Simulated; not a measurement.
# Ti4C2Se2, PBE +U with spin-orbit coupling: a self-consistent calculation at fixed positions

Program: an electronic-structure code (development build), plane waves with its own PAW datasets. The cell is a known structure type with other elements put in, then strained and with its atoms displaced. It was generated, and needn't be a real material.

## Input

Lengths are in Å, energies in eV and positions fractional. Keys for the starting density, mixing and convergence are left out.

```yaml
crystal:
  lattice:
    - [1.645935, 2.971511, 0.038706]
    - [-1.595586, 2.942442, 0.068244]
    - [-0.103062, 0.215445, 11.917942]
  atoms:
    - { symbol: Ti, position: [0.33847, 0.409744, 0.067534], spin: 1, spin_axis: [-0.00865, 0.01807, 0.9998] }
    - { symbol: Ti, position: [0.630203, 0.648329, 0.590254], spin: 1, spin_axis: [-0.00865, 0.01807, 0.9998] }
    - { symbol: Ti, position: [0.282534, 0.476252, 0.403881], spin: 1, spin_axis: [-0.00865, 0.01807, 0.9998] }
    - { symbol: Ti, position: [0.678452, 0.593276, 0.882044], spin: 1, spin_axis: [-0.00865, 0.01807, 0.9998] }
    - { symbol: C, position: [0.04128, 0.970868, 0.995219] }
    - { symbol: C, position: [0.965507, 0.002392, 0.502945] }
    - { symbol: Se, position: [0.725937, 0.680577, 0.252025] }
    - { symbol: Se, position: [0.374441, 0.353565, 0.719338] }
kpoints:
  mp_grid: { grid: [6, 6, 2], shift: [0.5, 0.5, 0.5] }
magnetization:
  noncollinear: true
  spin_orbit: true
scf:
  occupations: { method: fermi_dirac }
hamiltonian:
  pseudopotentials: { kind: paw_fr }
  xc: pbe
  hubbard:
    projectors: all-electron-ortho-atomic
    sites: [{ species: Ti, l: d, u_eff: 1.74 }]
basis:
  ecutwfc: 420
```

## Result

- Free energy: -21437.5951 eV per cell, -2679.6994 eV per atom (its zero depends on the PAW datasets)
- Energy extrapolated to zero smearing: -21437.5437 eV per cell
- Valence electrons: 88
- k-points at the start of the run: 72
- Spin: spinor wavefunctions, with every site's spin moment under 0.01 μB

Electrons near each atom are the smooth valence density's integral over a sphere (radii in Å: Ti 1.40, C 1.06, Se 1.40). The spheres may overlap, only waves up to 11 Å⁻¹ are summed, and the values aren't ionic charges.

| Atom | Electrons |
|---|---|
| Ti 1 | 11.41 |
| Ti 2 | 11.51 |
| Ti 3 | 11.26 |
| Ti 4 | 10.96 |
| C 5 | 4.01 |
| C 6 | 3.91 |
| Se 7 | 15.19 |
| Se 8 | 15.48 |

Eigenvalues of the Hubbard occupation matrices (spin and orbital together):

- Ti 1 3d: 0.20 0.20 0.23 0.23 0.27 0.27 0.30 0.30 0.41 0.41
- Ti 2 3d: 0.23 0.23 0.27 0.27 0.30 0.30 0.32 0.32 0.35 0.35
- Ti 3 3d: 0.23 0.23 0.24 0.24 0.27 0.27 0.31 0.31 0.36 0.36
- Ti 4 3d: 0.22 0.22 0.24 0.24 0.25 0.25 0.31 0.32 0.40 0.41

Long-wave Fourier components of the smooth valence density, as its integral over the cell times exp(-iG·r), in electrons:

| h k l | d, Å | Re | Im |
|---|---|---|---|
| 0 0 1 | 11.911 | -3.38 | 2.58 |
| 0 0 2 | 5.955 | -4.65 | -2.09 |
| 0 0 3 | 3.970 | 7.96 | 1.37 |
| 0 0 4 | 2.978 | 5.58 | 0.52 |
| 1 1 0 | 2.955 | -7.51 | 5.21 |
| 1 1 1 | 2.893 | -0.48 | 4.85 |
| 1 0 0 | 2.863 | -17.5 | 1.47 |
| 1 1 -1 | 2.844 | 1.31 | -7.21 |
| 0 1 0 | 2.820 | -28.8 | 6.25 |
| 1 0 1 | 2.785 | 5.50 | -7.09 |
| 1 0 -1 | 2.783 | -3.48 | 8.55 |
| 0 1 1 | 2.765 | 10.7 | -4.01 |
| 0 1 -1 | 2.724 | -8.99 | -0.89 |
| 1 1 2 | 2.686 | 16.9 | 0.92 |

This state isn't known to be the ground state.
